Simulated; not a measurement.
# Ba3Zn2As4, PBE: a self-consistent calculation at fixed positions

Program: an electronic-structure code (development build), plane waves with its own PAW datasets. The cell is strained, with displaced atoms. It was generated, and needn't be a real material.

## Input

Lengths are in Å, energies in eV and positions fractional. Keys for the starting density, mixing and convergence are left out.

```yaml
crystal:
  lattice:
    - [-0.032988, 4.274852, 0.124396]
    - [8.513506, -2.199468, 0.011482]
    - [2.795386, -0.204599, -6.466494]
  atoms:
    - { symbol: Ba, position: [0.162197, 0.286143, 0.414194] }
    - { symbol: Ba, position: [0.784099, 0.704326, 0.628847] }
    - { symbol: Ba, position: [0.015179, 0.979617, 0.970374] }
    - { symbol: Zn, position: [0.339163, 0.6673, 0.962076] }
    - { symbol: Zn, position: [0.629094, 0.325192, 0.045537] }
    - { symbol: As, position: [0.156823, 0.419303, 0.844155] }
    - { symbol: As, position: [0.81821, 0.552343, 0.192027] }
    - { symbol: As, position: [0.499887, 0.950537, 0.692161] }
    - { symbol: As, position: [0.461077, 0.034956, 0.332419] }
kpoints:
  mp_grid: { grid: [4, 3, 3], shift: [0.5, 0.5, 0.0] }
magnetization:
  spin_polarized: false
scf:
  occupations: { method: fermi_dirac }
  lower_state_search: "off"
hamiltonian:
  pseudopotentials: { kind: paw }
  xc: pbe
basis:
  ecutwfc: 420
```

## Result

- Free energy: -43917.1073 eV per cell, -4879.6786 eV per atom (its zero depends on the PAW datasets)
- Energy extrapolated to zero smearing: -43917.0906 eV per cell
- Valence electrons: 114
- k-points at the start of the run: 18
- Spin: not polarised

Electrons near each atom are the smooth valence density's integral over a sphere (radii in Å: Ba 1.40, Zn 1.40, As 1.40). The spheres may overlap, only waves up to 11 Å⁻¹ are summed, and the values aren't ionic charges.

| Atom | Electrons |
|---|---|
| Ba 1 | 7.46 |
| Ba 2 | 7.47 |
| Ba 3 | 7.46 |
| Zn 4 | 11.43 |
| Zn 5 | 11.41 |
| As 6 | 14.19 |
| As 7 | 14.17 |
| As 8 | 14.40 |
| As 9 | 14.22 |

Long-wave Fourier components of the smooth valence density, as its integral over the cell times exp(-iG·r), in electrons:

| h k l | d, Å | Re | Im |
|---|---|---|---|
| 0 1 0 | 7.829 | -5.23 | -0.35 |
| 0 0 1 | 6.482 | 17.7 | 1.95 |
| 0 1 1 | 6.351 | -33.2 | 3.55 |
| 0 1 -1 | 4.247 | -12.9 | -3.38 |
| 0 2 1 | 4.137 | -18.8 | 0.57 |
| 1 0 0 | 4.128 | -14.4 | -3.01 |
| 1 -1 0 | 4.110 | -18.2 | -2.26 |
| 0 2 0 | 3.914 | 21.4 | 4.92 |
| 1 -1 -1 | 3.748 | 28.3 | -0.20 |
| 1 0 1 | 3.558 | 18.9 | -0.90 |
| 0 1 2 | 3.517 | 5.64 | -0.98 |
| 1 0 -1 | 3.410 | -8.30 | -2.16 |
| 1 -2 -1 | 3.352 | 19.5 | 1.42 |
| 1 1 0 | 3.319 | -24.4 | -5.75 |

This state isn't known to be the ground state.
